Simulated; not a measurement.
# Y3Pt9, PBE: a self-consistent calculation at fixed positions

Program: an electronic-structure code (development build), plane waves with its own PAW datasets. The cell is a known structure type with other elements put in, at an estimated volume. It was generated, and needn't be a real material.

## Input

Lengths are in Å, energies in eV and positions fractional. Keys for the starting density, mixing and convergence are left out.

```yaml
crystal:
  lattice:
    - [6.011475, 0.0, 0.0]
    - [0.0, 6.011475, 0.0]
    - [0.0, 0.0, 6.011475]
  atoms:
    - { symbol: "Y", position: [0.5, 0.5, 0.0] }
    - { symbol: "Y", position: [0.0, 0.5, 0.5] }
    - { symbol: "Y", position: [0.5, 0.0, 0.5] }
    - { symbol: Pt, position: [0.5, 0.5, 0.5] }
    - { symbol: Pt, position: [0.25, 0.25, 0.25] }
    - { symbol: Pt, position: [0.75, 0.25, 0.25] }
    - { symbol: Pt, position: [0.75, 0.75, 0.25] }
    - { symbol: Pt, position: [0.25, 0.75, 0.25] }
    - { symbol: Pt, position: [0.25, 0.75, 0.75] }
    - { symbol: Pt, position: [0.75, 0.75, 0.75] }
    - { symbol: Pt, position: [0.75, 0.25, 0.75] }
    - { symbol: Pt, position: [0.25, 0.25, 0.75] }
kpoints:
  mp_grid: { grid: [3, 3, 3], shift: [0.5, 0.5, 0.5] }
magnetization:
  spin_polarized: false
scf:
  occupations: { method: fermi_dirac }
  lower_state_search: "off"
hamiltonian:
  pseudopotentials: { kind: paw }
  xc: pbe
basis:
  ecutwfc: 420
```

## Result

- Free energy: -124252.6571 eV per cell, -10354.3881 eV per atom (its zero depends on the PAW datasets)
- Energy extrapolated to zero smearing: -124252.5909 eV per cell
- Valence electrons: 195
- k-points at the start of the run: 4
- Spin: not polarised

Electrons near each atom are the smooth valence density's integral over a sphere (radii in Å: Y 1.40, Pt 1.40). The spheres may overlap, only waves up to 11 Å⁻¹ are summed, and the values aren't ionic charges.

| Atom | Electrons |
|---|---|
| Y 1 | 9.75 |
| Y 2 | 9.75 |
| Y 3 | 9.75 |
| Pt 4 | 17.52 |
| Pt 5 | 17.15 |
| Pt 6 | 17.15 |
| Pt 7 | 17.15 |
| Pt 8 | 17.15 |
| Pt 9 | 17.15 |
| Pt 10 | 17.15 |
| Pt 11 | 17.15 |
| Pt 12 | 17.15 |

Long-wave Fourier components of the smooth valence density, as its integral over the cell times exp(-iG·r), in electrons:

| h k l | d, Å | Re | Im |
|---|---|---|---|
| 0 0 1 | 6.011 | -24.6 | 0.00 |
| 0 1 0 | 6.011 | -24.6 | 0.00 |
| 1 0 0 | 6.011 | -24.6 | 0.00 |
| 0 1 1 | 4.251 | 6.37 | 0.00 |
| 0 1 -1 | 4.251 | 6.37 | 0.00 |
| 1 0 1 | 4.251 | 6.37 | 0.00 |
| 1 0 -1 | 4.251 | 6.37 | 0.00 |
| 1 1 0 | 4.251 | 6.37 | 0.00 |
| 1 -1 0 | 4.251 | 6.37 | 0.00 |
| 1 1 1 | 3.471 | 6.45 | 0.00 |
| 1 1 -1 | 3.471 | 6.45 | 0.00 |
| 1 -1 1 | 3.471 | 6.45 | 0.00 |
| 1 -1 -1 | 3.471 | 6.45 | 0.00 |
| 0 0 2 | 3.006 | -60.1 | 0.00 |

This state isn't known to be the ground state.
